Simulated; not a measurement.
# Cs2Br4Au2, r2SCAN: a self-consistent calculation at fixed positions

Program: an electronic-structure code (development build), plane waves with its own PAW datasets. The cell is a known structure type with other elements put in, then strained and with its atoms displaced. It was generated, and needn't be a real material.

## Input

Lengths are in Å, energies in eV and positions fractional. Keys for the starting density, mixing and convergence are left out.

```yaml
crystal:
  lattice:
    - [4.402983, 0.006464, -0.006223]
    - [2.187305, -9.659772, -0.00821]
    - [0.008089, -0.003019, -5.75273]
  atoms:
    - { symbol: Cs, position: [0.594973, 0.829615, 0.771268] }
    - { symbol: Cs, position: [0.408778, 0.171934, 0.240013] }
    - { symbol: Br, position: [0.231861, 0.570521, 0.784865] }
    - { symbol: Br, position: [0.710656, 0.433826, 0.212855] }
    - { symbol: Au, position: [0.822166, 0.39613, 0.744101] }
    - { symbol: Au, position: [0.240577, 0.594576, 0.220081] }
    - { symbol: Br, position: [0.913673, 0.14848, 0.757808] }
    - { symbol: Br, position: [0.063498, 0.859814, 0.264249] }
kpoints:
  mp_grid: { grid: [4, 2, 3], shift: [0.0, 0.5, 0.5] }
magnetization:
  spin_polarized: false
scf:
  occupations: { method: fermi_dirac }
  lower_state_search: "off"
hamiltonian:
  pseudopotentials: { kind: paw }
  xc: r2scan
basis:
  ecutwfc: 500
```

## Result

- Free energy: -48876.9275 eV per cell, -6109.6159 eV per atom (its zero depends on the PAW datasets)
- Energy extrapolated to zero smearing: -48876.9274 eV per cell
- Valence electrons: 84
- k-points at the start of the run: 12
- Spin: not polarised

Electrons near each atom are the smooth valence density's integral over a sphere (radii in Å: Cs 1.40, Br 1.40, Au 1.40). The spheres may overlap, only waves up to 11 Å⁻¹ are summed, and the values aren't ionic charges.

| Atom | Electrons |
|---|---|
| Cs 1 | 6.70 |
| Cs 2 | 6.70 |
| Br 3 | 6.21 |
| Br 4 | 6.32 |
| Au 5 | 17.82 |
| Au 6 | 17.96 |
| Br 7 | 6.22 |
| Br 8 | 6.15 |

Long-wave Fourier components of the smooth valence density, as its integral over the cell times exp(-iG·r), in electrons:

| h k l | d, Å | Re | Im |
|---|---|---|---|
| 0 1 0 | 9.663 | -25.6 | -0.93 |
| 0 0 1 | 5.753 | 5.93 | 0.25 |
| 0 1 1 | 4.945 | 8.51 | 1.95 |
| 0 1 -1 | 4.941 | -15.7 | 1.62 |
| 0 2 0 | 4.832 | 7.82 | 0.63 |
| 1 0 0 | 4.296 | 6.59 | -0.92 |
| 1 1 0 | 4.290 | 14.3 | -0.52 |
| 0 2 1 | 3.702 | -17.7 | -5.07 |
| 0 2 -1 | 3.698 | 20.7 | -1.20 |
| 1 -1 0 | 3.640 | -20.8 | 4.32 |
| 1 2 0 | 3.630 | -26.8 | 2.25 |
| 1 0 1 | 3.446 | -26.1 | 3.63 |
| 1 1 1 | 3.444 | 25.5 | -2.56 |
| 1 0 -1 | 3.438 | 24.1 | -8.54 |

This state isn't known to be the ground state.
